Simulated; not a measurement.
# TeSc8, RPBE: a self-consistent calculation at fixed positions

Program: an electronic-structure code (development build), plane waves with its own PAW datasets. The cell is a known structure type with other elements put in, then strained and with its atoms displaced. It was generated, and needn't be a real material.

## Input

Lengths are in Å, energies in eV and positions fractional. Keys for the starting density, mixing and convergence are left out.

```yaml
crystal:
  lattice:
    - [8.552306, 0.028949, 0.002749]
    - [-4.251083, 7.327534, 0.022256]
    - [0.001126, 0.011178, 3.51792]
  atoms:
    - { symbol: Te, position: [0.96732, 0.96871, 0.547876] }
    - { symbol: Sc, position: [0.632184, 0.985396, 0.492956] }
    - { symbol: Sc, position: [0.396284, 0.368976, 0.588919] }
    - { symbol: Sc, position: [0.999065, 0.612967, 0.467965] }
    - { symbol: Sc, position: [0.349961, 0.654646, 0.010606] }
    - { symbol: Sc, position: [0.664517, 0.310008, 0.973393] }
    - { symbol: Sc, position: [0.278595, 0.018793, 0.956451] }
    - { symbol: Sc, position: [0.719016, 0.702513, 0.06012] }
    - { symbol: Sc, position: [0.021939, 0.29177, 0.005936] }
kpoints:
  mp_grid: { grid: [3, 3, 5], shift: [0.5, 0.5, 0.5] }
magnetization:
  spin_polarized: false
scf:
  occupations: { method: fermi_dirac }
  lower_state_search: "off"
hamiltonian:
  pseudopotentials: { kind: paw }
  xc: rpbe
basis:
  ecutwfc: 420
```

## Result

- Free energy: -24111.6296 eV per cell, -2679.0700 eV per atom (its zero depends on the PAW datasets)
- Energy extrapolated to zero smearing: -24111.4379 eV per cell
- Valence electrons: 104
- k-points at the start of the run: 23
- Spin: not polarised

Electrons near each atom are the smooth valence density's integral over a sphere (radii in Å: Te 1.40, Sc 1.40). The spheres may overlap, only waves up to 11 Å⁻¹ are summed, and the values aren't ionic charges.

| Atom | Electrons |
|---|---|
| Te 1 | 14.32 |
| Sc 2 | 9.44 |
| Sc 3 | 9.51 |
| Sc 4 | 9.39 |
| Sc 5 | 9.50 |
| Sc 6 | 9.53 |
| Sc 7 | 9.48 |
| Sc 8 | 9.59 |
| Sc 9 | 9.45 |

Long-wave Fourier components of the smooth valence density, as its integral over the cell times exp(-iG·r), in electrons:

| h k l | d, Å | Re | Im |
|---|---|---|---|
| 1 0 0 | 7.412 | 4.68 | 3.44 |
| 1 -1 0 | 7.368 | 9.35 | 0.24 |
| 0 1 0 | 7.342 | 4.86 | 0.63 |
| 2 -1 0 | 4.276 | 4.25 | 0.40 |
| 1 1 0 | 4.261 | 3.03 | 5.49 |
| 1 -2 0 | 4.236 | 9.62 | -3.44 |
| 2 0 0 | 3.706 | 6.32 | 2.62 |
| 2 -2 0 | 3.684 | 2.21 | -2.07 |
| 0 2 0 | 3.671 | 4.63 | 1.69 |
| 0 0 1 | 3.518 | 4.58 | 4.94 |
| 1 0 1 | 3.183 | -5.19 | -5.70 |
| 0 1 1 | 3.180 | -3.83 | -0.80 |
| 1 -1 -1 | 3.178 | -10.3 | -4.02 |
| 1 0 -1 | 3.174 | -14.2 | -2.90 |

This state isn't known to be the ground state.
